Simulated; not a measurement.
# BaPtGe3, a composed functional: a self-consistent calculation at fixed positions

Program: an electronic-structure code (development build), plane waves with its own PAW datasets. The cell is strained, with displaced atoms. It was generated, and needn't be a real material.

## Input

Lengths are in Å, energies in eV and positions fractional. Keys for the starting density, mixing and convergence are left out.

```yaml
crystal:
  lattice:
    - [-0.01791, 4.564476, -0.013125]
    - [4.772331, -0.01791, -0.144097]
    - [2.538783, 2.288, -5.203217]
  atoms:
    - { symbol: Ba, position: [0.017428, 0.996127, 0.002743] }
    - { symbol: Pt, position: [0.629456, 0.638166, 0.699532] }
    - { symbol: Ge, position: [0.389979, 0.402104, 0.197506] }
    - { symbol: Ge, position: [0.75946, 0.235147, 0.493374] }
    - { symbol: Ge, position: [0.247267, 0.750217, 0.484178] }
kpoints:
  mp_grid: { grid: [4, 4, 4], shift: [0.5, 0.0, 0.0] }
magnetization:
  spin_polarized: false
scf:
  occupations: { method: methfessel_paxton, width: 0.0778 }
  lower_state_search: "off"
hamiltonian:
  pseudopotentials: { kind: paw }
  xc: { exchange: { pbe: 0.32, slater: 0.68 }, correlation: pbesol }
basis:
  ecutwfc: 420
```

## Result

- Free energy: -30760.3563 eV per cell, -6152.0713 eV per atom (its zero depends on the PAW datasets)
- Energy extrapolated to zero smearing: -30760.3560 eV per cell
- Valence electrons: 70
- k-points at the start of the run: 32
- Spin: not polarised

Electrons near each atom are the smooth valence density's integral over a sphere (radii in Å: Ba 1.40, Pt 1.40, Ge 1.40). The spheres may overlap, only waves up to 11 Å⁻¹ are summed, and the values aren't ionic charges.

| Atom | Electrons |
|---|---|
| Ba 1 | 7.37 |
| Pt 2 | 17.08 |
| Ge 3 | 12.92 |
| Ge 4 | 12.89 |
| Ge 5 | 12.94 |

Long-wave Fourier components of the smooth valence density, as its integral over the cell times exp(-iG·r), in electrons:

| h k l | d, Å | Re | Im |
|---|---|---|---|
| 0 0 1 | 5.117 | -18.2 | 1.04 |
| 0 1 1 | 4.426 | -11.4 | -5.32 |
| 0 1 0 | 4.221 | -11.6 | 4.21 |
| 1 0 1 | 4.178 | -12.2 | -6.99 |
| 1 0 0 | 4.159 | -11.8 | 2.17 |
| 1 -1 0 | 3.309 | 5.64 | 2.25 |
| 1 1 1 | 3.283 | 5.32 | 0.73 |
| 0 1 2 | 2.859 | 15.7 | 6.52 |
| 1 -1 -1 | 2.829 | 21.1 | -3.73 |
| 1 1 2 | 2.824 | 19.8 | 2.95 |
| 1 0 2 | 2.741 | 16.2 | 7.00 |
| 1 -1 1 | 2.732 | 20.8 | 0.42 |
| 1 0 -1 | 2.725 | 14.7 | -4.59 |
| 1 1 0 | 2.706 | 22.0 | -0.69 |

This state isn't known to be the ground state.
